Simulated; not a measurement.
# Si2Os2Zn, a composed functional: a self-consistent calculation at fixed positions

Program: an electronic-structure code (development build), plane waves with its own PAW datasets. The cell is a known structure type with other elements put in, then strained and with its atoms displaced. It was generated, and needn't be a real material.

## Input

Lengths are in Å, energies in eV and positions fractional. Keys for the starting density, mixing and convergence are left out.

```yaml
crystal:
  lattice:
    - [-0.067447, 3.853871, 0.011585]
    - [3.915071, -0.067447, -0.046079]
    - [1.978476, 1.879469, -4.575753]
  atoms:
    - { symbol: Si, position: [0.409821, 0.369636, 0.236969] }
    - { symbol: Si, position: [0.637815, 0.631719, 0.770956] }
    - { symbol: Os, position: [0.76686, 0.210385, 0.480891] }
    - { symbol: Os, position: [0.255925, 0.788416, 0.484052] }
    - { symbol: Zn, position: [0.98765, 0.992643, 0.036496] }
kpoints:
  mp_grid: { grid: [5, 5, 4], shift: [0.5, 0.0, 0.5] }
magnetization:
  spin_polarized: false
scf:
  occupations: { method: fermi_dirac, width: 0.0165 }
  lower_state_search: "off"
hamiltonian:
  pseudopotentials: { kind: paw }
  xc: { exchange: { rpbe: 0.82, pbe: 0.18 }, correlation: pbe }
basis:
  ecutwfc: 420
```

## Result

- Free energy: -27387.6712 eV per cell, -5477.5342 eV per atom (its zero depends on the PAW datasets)
- Energy extrapolated to zero smearing: -27387.6698 eV per cell
- Valence electrons: 52
- k-points at the start of the run: 50
- Spin: not polarised

Electrons near each atom are the smooth valence density's integral over a sphere (radii in Å: Si 1.40, Os 1.40, Zn 1.40). The spheres may overlap, only waves up to 11 Å⁻¹ are summed, and the values aren't ionic charges.

| Atom | Electrons |
|---|---|
| Si 1 | 5.22 |
| Si 2 | 4.70 |
| Os 3 | 15.71 |
| Os 4 | 15.65 |
| Zn 5 | 11.19 |

Long-wave Fourier components of the smooth valence density, as its integral over the cell times exp(-iG·r), in electrons:

| h k l | d, Å | Re | Im |
|---|---|---|---|
| 0 0 1 | 4.558 | -14.4 | -5.06 |
| 0 1 1 | 3.626 | 0.79 | -2.22 |
| 0 1 0 | 3.565 | 12.1 | 0.42 |
| 1 0 0 | 3.555 | 7.34 | 1.02 |
| 1 0 1 | 3.541 | 6.10 | -0.97 |
| 1 -1 0 | 2.794 | -6.36 | 1.20 |
| 1 1 1 | 2.699 | -6.39 | -1.86 |
| 0 1 2 | 2.428 | 11.0 | -2.15 |
| 1 -1 -1 | 2.404 | 20.5 | -0.57 |
| 1 0 -1 | 2.392 | 6.90 | 2.21 |
| 1 0 2 | 2.379 | 7.49 | -2.81 |
| 0 1 -1 | 2.373 | 4.40 | 2.34 |
| 1 -1 1 | 2.360 | 20.0 | -0.96 |
| 1 1 2 | 2.335 | 19.8 | -0.41 |

This state isn't known to be the ground state.
